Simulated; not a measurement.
# Sr2B4Ir4, r2SCAN: a self-consistent calculation at fixed positions

Program: an electronic-structure code (development build), plane waves with its own PAW datasets. The cell is strained, with displaced atoms. It was generated, and needn't be a real material.

## Input

Lengths are in Å, energies in eV and positions fractional. Keys for the starting density, mixing and convergence are left out.

```yaml
crystal:
  lattice:
    - [-0.037061, 4.804651, 3.124631]
    - [0.022752, -4.725975, 3.001873]
    - [5.435689, -0.073439, -3.075981]
  atoms:
    - { symbol: Sr, position: [0.976653, 0.999958, 0.970811] }
    - { symbol: Sr, position: [0.7436, 0.236952, 0.482143] }
    - { symbol: B, position: [0.339404, 0.73451, 0.03313] }
    - { symbol: B, position: [0.660882, 0.323842, 0.001777] }
    - { symbol: B, position: [0.507191, 0.620692, 0.536854] }
    - { symbol: B, position: [0.098447, 0.883334, 0.524594] }
    - { symbol: Ir, position: [0.387577, 0.403891, 0.718961] }
    - { symbol: Ir, position: [0.630962, 0.673636, 0.299752] }
    - { symbol: Ir, position: [0.433679, 0.875737, 0.771314] }
    - { symbol: Ir, position: [0.151498, 0.644858, 0.200215] }
kpoints:
  mp_grid: { grid: [4, 4, 4], shift: [0.5, 0.5, 0.0] }
magnetization:
  spin_polarized: false
scf:
  occupations: { method: fermi_dirac, width: 0.0321 }
  lower_state_search: "off"
hamiltonian:
  pseudopotentials: { kind: paw }
  xc: r2scan
basis:
  ecutwfc: 500
```

## Result

- Free energy: -55533.2150 eV per cell, -5553.3215 eV per atom (its zero depends on the PAW datasets)
- Energy extrapolated to zero smearing: -55533.2109 eV per cell
- Valence electrons: 100
- k-points at the start of the run: 32
- Spin: not polarised

Electrons near each atom are the smooth valence density's integral over a sphere (radii in Å: Sr 1.40, B 1.15, Ir 1.40). The spheres may overlap, only waves up to 11 Å⁻¹ are summed, and the values aren't ionic charges.

| Atom | Electrons |
|---|---|
| Sr 1 | 8.18 |
| Sr 2 | 8.16 |
| B 3 | 3.78 |
| B 4 | 2.73 |
| B 5 | 3.77 |
| B 6 | 2.76 |
| Ir 7 | 16.33 |
| Ir 8 | 16.47 |
| Ir 9 | 16.59 |
| Ir 10 | 16.53 |

Long-wave Fourier components of the smooth valence density, as its integral over the cell times exp(-iG·r), in electrons:

| h k l | d, Å | Re | Im |
|---|---|---|---|
| 0 0 1 | 5.428 | -0.93 | 1.93 |
| 1 -1 0 | 4.764 | -0.43 | 10.5 |
| 1 0 -1 | 4.719 | -2.54 | 9.55 |
| 1 0 0 | 4.680 | -20.2 | -8.59 |
| 0 1 0 | 4.616 | -9.73 | 20.7 |
| 0 1 -1 | 4.606 | -10.9 | -6.90 |
| 1 -1 -1 | 3.603 | -2.06 | -3.05 |
| 1 -1 1 | 3.559 | -5.64 | 3.43 |
| 1 1 -1 | 3.062 | 1.32 | 3.43 |
| 1 0 -2 | 2.988 | 31.7 | 19.7 |
| 1 0 1 | 2.958 | 17.2 | -21.7 |
| 0 1 1 | 2.954 | 19.1 | 14.3 |
| 0 1 -2 | 2.946 | 15.5 | -25.3 |
| 2 -1 -1 | 2.765 | -6.75 | -5.42 |

This state isn't known to be the ground state.
